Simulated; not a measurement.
# Se6Al2Co, PBE: a self-consistent calculation at fixed positions

Program: an electronic-structure code (development build), plane waves with its own PAW datasets. The cell is a known structure type with other elements put in, at an estimated volume. It was generated, and needn't be a real material.

## Input

Lengths are in Å, energies in eV and positions fractional. Keys for the starting density, mixing and convergence are left out.

```yaml
crystal:
  lattice:
    - [8.79126, 0.0, 0.0]
    - [-4.39563, 7.613457, 0.0]
    - [0.0, 0.0, 3.729629]
  atoms:
    - { symbol: Se, position: [0.2531, 0.0, 0.5] }
    - { symbol: Se, position: [0.7469, 0.7469, 0.5] }
    - { symbol: Se, position: [0.0, 0.2531, 0.5] }
    - { symbol: Al, position: [0.3333, 0.6667, 0.5] }
    - { symbol: Al, position: [0.6667, 0.3333, 0.5] }
    - { symbol: Co, position: [0.0, 0.0, 0.0] }
    - { symbol: Se, position: [0.6035, 0.0, 0.0] }
    - { symbol: Se, position: [0.3965, 0.3965, 0.0] }
    - { symbol: Se, position: [0.0, 0.6035, 0.0] }
kpoints:
  mp_grid: { grid: [3, 3, 5], shift: [0.0, 0.0, 0.5] }
magnetization:
  spin_polarized: false
scf:
  occupations: { method: fermi_dirac, width: 0.0346 }
  lower_state_search: "off"
hamiltonian:
  pseudopotentials: { kind: paw }
  xc: pbe
basis:
  ecutwfc: 420
```

## Result

- Free energy: -39009.1611 eV per cell, -4334.3512 eV per atom (its zero depends on the PAW datasets)
- Energy extrapolated to zero smearing: -39009.1354 eV per cell
- Valence electrons: 119
- k-points at the start of the run: 12
- Spin: not polarised

Electrons near each atom are the smooth valence density's integral over a sphere (radii in Å: Se 1.40, Al 1.40, Co 1.39). The spheres may overlap, only waves up to 11 Å⁻¹ are summed, and the values aren't ionic charges.

| Atom | Electrons |
|---|---|
| Se 1 | 14.55 |
| Se 2 | 14.55 |
| Se 3 | 14.55 |
| Al 4 | 1.41 |
| Al 5 | 1.41 |
| Co 6 | 15.82 |
| Se 7 | 14.58 |
| Se 8 | 14.58 |
| Se 9 | 14.58 |

Long-wave Fourier components of the smooth valence density, as its integral over the cell times exp(-iG·r), in electrons:

| h k l | d, Å | Re | Im |
|---|---|---|---|
| 0 1 0 | 7.614 | 19.3 | 0.00 |
| 1 0 0 | 7.614 | 19.3 | 0.00 |
| 1 -1 0 | 7.614 | 19.3 | 0.00 |
| 1 1 0 | 4.396 | -14.1 | 1.85 |
| 1 -2 0 | 4.396 | -14.1 | 1.85 |
| 2 -1 0 | 4.396 | -14.1 | -1.85 |
| 0 2 0 | 3.807 | 19.6 | 0.00 |
| 2 0 0 | 3.807 | 19.6 | 0.00 |
| 2 -2 0 | 3.807 | 19.6 | 0.00 |
| 0 0 1 | 3.730 | 12.1 | 0.00 |
| 0 1 1 | 3.349 | -4.20 | 0.00 |
| 0 1 -1 | 3.349 | -4.20 | 0.00 |
| 1 0 1 | 3.349 | -4.20 | 0.00 |
| 1 0 -1 | 3.349 | -4.20 | 0.00 |

This state isn't known to be the ground state.
